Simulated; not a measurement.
# S4Ba2, PBE0: a self-consistent calculation at fixed positions

Program: an electronic-structure code (development build), plane waves with its own PAW datasets. The cell is a known structure type with other elements put in, at an estimated volume. It was generated, and needn't be a real material.

## Input

Lengths are in Å, energies in eV and positions fractional. Keys for the starting density, mixing and convergence are left out.

```yaml
crystal:
  lattice:
    - [1.866795, 3.233383, 0.0]
    - [-1.866795, 3.233383, 0.0]
    - [0.0, 0.0, 20.346725]
  atoms:
    - { symbol: S, position: [0.0, 0.0, 0.1648] }
    - { symbol: S, position: [0.0, 0.0, 0.3352] }
    - { symbol: S, position: [0.0, 0.0, 0.6648] }
    - { symbol: S, position: [0.0, 0.0, 0.8352] }
    - { symbol: Ba, position: [0.6667, 0.6666, 0.25] }
    - { symbol: Ba, position: [0.3333, 0.3334, 0.75] }
kpoints:
  mp_grid: { grid: [3, 3, 1], shift: [0, 0, 0] }
magnetization:
  spin_polarized: false
scf:
  occupations: { method: fermi_dirac }
hamiltonian:
  pseudopotentials: { kind: paw }
  xc: pbe0
basis:
  ecutwfc: 420
```

## Result

The hybrid ran on the mesh above. Its free energy and density were then corrected to a 6×6×1 mesh, by adding the change that a PBE run showed between the two meshes.

- Free energy: -15515.0808 eV per cell, -2585.8468 eV per atom (its zero depends on the PAW datasets)
- Valence electrons: 44
- k-points at the start of the run: 4
- Spin: not polarised

Electrons near each atom are the smooth valence density's integral over a sphere (radii in Å: S 1.32, Ba 1.40). The spheres may overlap, only waves up to 11 Å⁻¹ are summed, and the values aren't ionic charges.

| Atom | Electrons |
|---|---|
| S 1 | 5.18 |
| S 2 | 5.18 |
| S 3 | 5.18 |
| S 4 | 5.18 |
| Ba 5 | 7.63 |
| Ba 6 | 7.63 |

Long-wave Fourier components of the smooth valence density, as its integral over the cell times exp(-iG·r), in electrons:

| h k l | d, Å | Re | Im |
|---|---|---|---|
| 0 0 2 | 10.173 | -28.4 | 0.00 |
| 0 0 4 | 5.087 | 3.48 | 0.00 |
| 0 0 6 | 3.391 | 3.87 | 0.00 |
| 0 1 0 | 3.233 | 8.02 | 0.00 |
| 1 0 0 | 3.233 | 8.02 | 0.00 |
| 1 1 0 | 3.233 | 8.02 | 0.00 |
| 0 1 1 | 3.193 | 6.67 | 0.00 |
| 0 1 -1 | 3.193 | -6.67 | 0.00 |
| 1 0 1 | 3.193 | 6.68 | 0.00 |
| 1 0 -1 | 3.193 | -6.68 | 0.00 |
| 1 1 1 | 3.193 | -6.68 | 0.00 |
| 1 1 -1 | 3.193 | 6.68 | 0.00 |
| 0 1 2 | 3.082 | -1.88 | 0.00 |
| 0 1 -2 | 3.082 | -1.88 | 0.00 |

This state isn't known to be the ground state.
